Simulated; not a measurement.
# BaCaCu4O8, PBE +U: a self-consistent calculation at fixed positions

Program: an electronic-structure code (development build), plane waves with its own PAW datasets. The cell is a known structure type with other elements put in, at an estimated volume. It was generated, and needn't be a real material.

## Input

Lengths are in Å, energies in eV and positions fractional. Keys for the starting density, mixing and convergence are left out.

```yaml
crystal:
  lattice:
    - [5.46135112, 0.0, 0.0]
    - [-2.73067506, 4.72966954, 0.0]
    - [0.0, 0.0, 7.78042957]
  atoms:
    - { symbol: Ba, position: [0.0, 0.0, 0.0] }
    - { symbol: Ca, position: [0.0, 0.0, 0.5] }
    - { symbol: Cu, position: [0.3333, 0.6667, 0.2364], spin: 1.0 }
    - { symbol: Cu, position: [0.3333, 0.6667, 0.7636], spin: 1.0 }
    - { symbol: Cu, position: [0.6667, 0.3333, 0.7636], spin: 1.0 }
    - { symbol: Cu, position: [0.6667, 0.3333, 0.2364], spin: 1.0 }
    - { symbol: O, position: [0.3333, 0.6667, 0.0] }
    - { symbol: O, position: [0.6667, 0.3333, 0.0] }
    - { symbol: O, position: [0.3297, 0.0, 0.3092] }
    - { symbol: O, position: [0.0, 0.3297, 0.3092] }
    - { symbol: O, position: [0.6703, 0.6703, 0.3092] }
    - { symbol: O, position: [0.0, 0.6703, 0.6908] }
    - { symbol: O, position: [0.6703, 0.0, 0.6908] }
    - { symbol: O, position: [0.3297, 0.3297, 0.6908] }
kpoints:
  mp_grid: { grid: [4, 4, 3], shift: [0.0, 0.0, 0.5] }
magnetization:
  spin_polarized: true
scf:
  occupations: { method: cold, width: 0.0236 }
hamiltonian:
  pseudopotentials: { kind: paw }
  xc: pbe
  hubbard: { projectors: atomic, sites: [{ species: Cu, l: d, u_eff: 5.55 }] }
basis:
  ecutwfc: 420
```

## Result

- Free energy: -38795.1424 eV per cell, -2771.0816 eV per atom (its zero depends on the PAW datasets)
- Energy extrapolated to zero smearing: -38795.1425 eV per cell
- Valence electrons: 144
- k-points at the start of the run: 17
- Spin: collinear
- Total spin moment of the cell: about 3.8 μB

Electrons near each atom are the smooth valence density's integral over a sphere (radii in Å: Ba 1.40, Ca 1.40, Cu 1.40, O 0.95). The spheres may overlap, only waves up to 11 Å⁻¹ are summed, and the values aren't ionic charges. The spin moments are the program's own, from other spheres that don't overlap.

| Atom | Electrons | Spin moment, μB |
|---|---|---|
| Ba 1 | 7.31 | 0.00 |
| Ca 2 | 8.66 | 0.01 |
| Cu 3 | 19.34 | 0.33 |
| Cu 4 | 19.34 | 0.33 |
| Cu 5 | 19.34 | 0.33 |
| Cu 6 | 19.34 | 0.33 |
| O 7 | 5.53 | 0.27 |
| O 8 | 5.53 | 0.27 |
| O 9 | 5.54 | 0.26 |
| O 10 | 5.54 | 0.26 |
| O 11 | 5.54 | 0.26 |
| O 12 | 5.54 | 0.26 |
| O 13 | 5.54 | 0.26 |
| O 14 | 5.54 | 0.26 |

Long-wave Fourier components of the smooth valence density, as its integral over the cell times exp(-iG·r), in electrons:

| h k l | d, Å | Re | Im |
|---|---|---|---|
| 0 0 1 | 7.780 | 4.38 | 0.00 |
| 0 1 0 | 4.730 | -24.7 | 0.00 |
| 1 0 0 | 4.730 | -24.7 | 0.00 |
| 1 -1 0 | 4.730 | -24.8 | 0.00 |
| 0 1 1 | 4.042 | -9.73 | 0.00 |
| 0 1 -1 | 4.042 | -9.73 | 0.00 |
| 1 0 1 | 4.042 | -9.73 | 0.00 |
| 1 0 -1 | 4.042 | -9.73 | 0.00 |
| 1 -1 1 | 4.042 | -9.74 | 0.00 |
| 1 -1 -1 | 4.042 | -9.74 | 0.00 |
| 0 0 2 | 3.890 | -63.0 | 0.00 |
| 0 1 2 | 3.005 | 32.8 | 0.00 |
| 0 1 -2 | 3.005 | 32.8 | 0.00 |
| 1 0 2 | 3.005 | 32.8 | 0.00 |

This state isn't known to be the ground state.
